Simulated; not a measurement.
# Mg4Ni4Ge4, r2SCAN: a self-consistent calculation at fixed positions

Program: an electronic-structure code (development build), plane waves with its own PAW datasets. The cell is strained, with displaced atoms. It was generated, and needn't be a real material.

## Input

Lengths are in Å, energies in eV and positions fractional. Keys for the starting density, mixing and convergence are left out.

```yaml
crystal:
  lattice:
    - [6.408225, 0.025086, -0.011736]
    - [0.015777, 4.042224, 0.030604]
    - [-0.012585, 0.052183, 7.003516]
  atoms:
    - { symbol: Mg, position: [0.021736, 0.210189, 0.68062] }
    - { symbol: Mg, position: [0.496605, 0.780723, 0.172927] }
    - { symbol: Mg, position: [0.513246, 0.256245, 0.828551] }
    - { symbol: Mg, position: [0.011686, 0.716806, 0.30652] }
    - { symbol: Ni, position: [0.342856, 0.240587, 0.461638] }
    - { symbol: Ni, position: [0.073889, 0.729855, 0.92519] }
    - { symbol: Ni, position: [0.833819, 0.242537, 0.04031] }
    - { symbol: Ni, position: [0.660698, 0.800669, 0.558556] }
    - { symbol: Ge, position: [0.19935, 0.316764, 0.114654] }
    - { symbol: Ge, position: [0.258188, 0.80182, 0.61541] }
    - { symbol: Ge, position: [0.715885, 0.246079, 0.362928] }
    - { symbol: Ge, position: [0.754069, 0.726529, 0.857196] }
kpoints:
  mp_grid: { grid: [3, 5, 3], shift: [0.5, 0.0, 0.5] }
magnetization:
  spin_polarized: false
scf:
  occupations: { method: fermi_dirac, width: 0.018 }
  lower_state_search: "off"
hamiltonian:
  pseudopotentials: { kind: paw }
  xc: r2scan
basis:
  ecutwfc: 500
```

## Result

- Free energy: -48300.0868 eV per cell, -4025.0072 eV per atom (its zero depends on the PAW datasets)
- Energy extrapolated to zero smearing: -48300.0851 eV per cell
- Valence electrons: 168
- k-points at the start of the run: 23
- Spin: not polarised

Electrons near each atom are the smooth valence density's integral over a sphere (radii in Å: Mg 1.40, Ni 1.38, Ge 1.40). The spheres may overlap, only waves up to 11 Å⁻¹ are summed, and the values aren't ionic charges.

| Atom | Electrons |
|---|---|
| Mg 1 | 9.19 |
| Mg 2 | 8.95 |
| Mg 3 | 9.14 |
| Mg 4 | 9.08 |
| Ni 5 | 17.92 |
| Ni 6 | 18.11 |
| Ni 7 | 17.90 |
| Ni 8 | 17.89 |
| Ge 9 | 13.21 |
| Ge 10 | 13.36 |
| Ge 11 | 13.20 |
| Ge 12 | 13.66 |

Long-wave Fourier components of the smooth valence density, as its integral over the cell times exp(-iG·r), in electrons:

| h k l | d, Å | Re | Im |
|---|---|---|---|
| 0 0 1 | 7.003 | 0.48 | 5.54 |
| 1 0 0 | 6.408 | 6.19 | 6.26 |
| 1 0 -1 | 4.736 | 29.5 | 5.99 |
| 1 0 1 | 4.719 | 26.0 | 11.1 |
| 0 1 0 | 4.042 | 3.71 | -0.70 |
| 0 1 1 | 3.524 | -33.8 | 4.82 |
| 0 0 2 | 3.501 | 24.8 | 0.67 |
| 0 1 -1 | 3.478 | 8.23 | -6.65 |
| 1 1 0 | 3.431 | -10.4 | 9.27 |
| 1 -1 0 | 3.406 | -2.84 | -1.75 |
| 2 0 0 | 3.204 | -18.9 | -11.5 |
| 1 1 1 | 3.094 | 15.2 | 1.88 |
| 1 -1 -1 | 3.081 | -20.9 | -7.55 |
| 1 0 -2 | 3.078 | 14.9 | -2.83 |

This state isn't known to be the ground state.
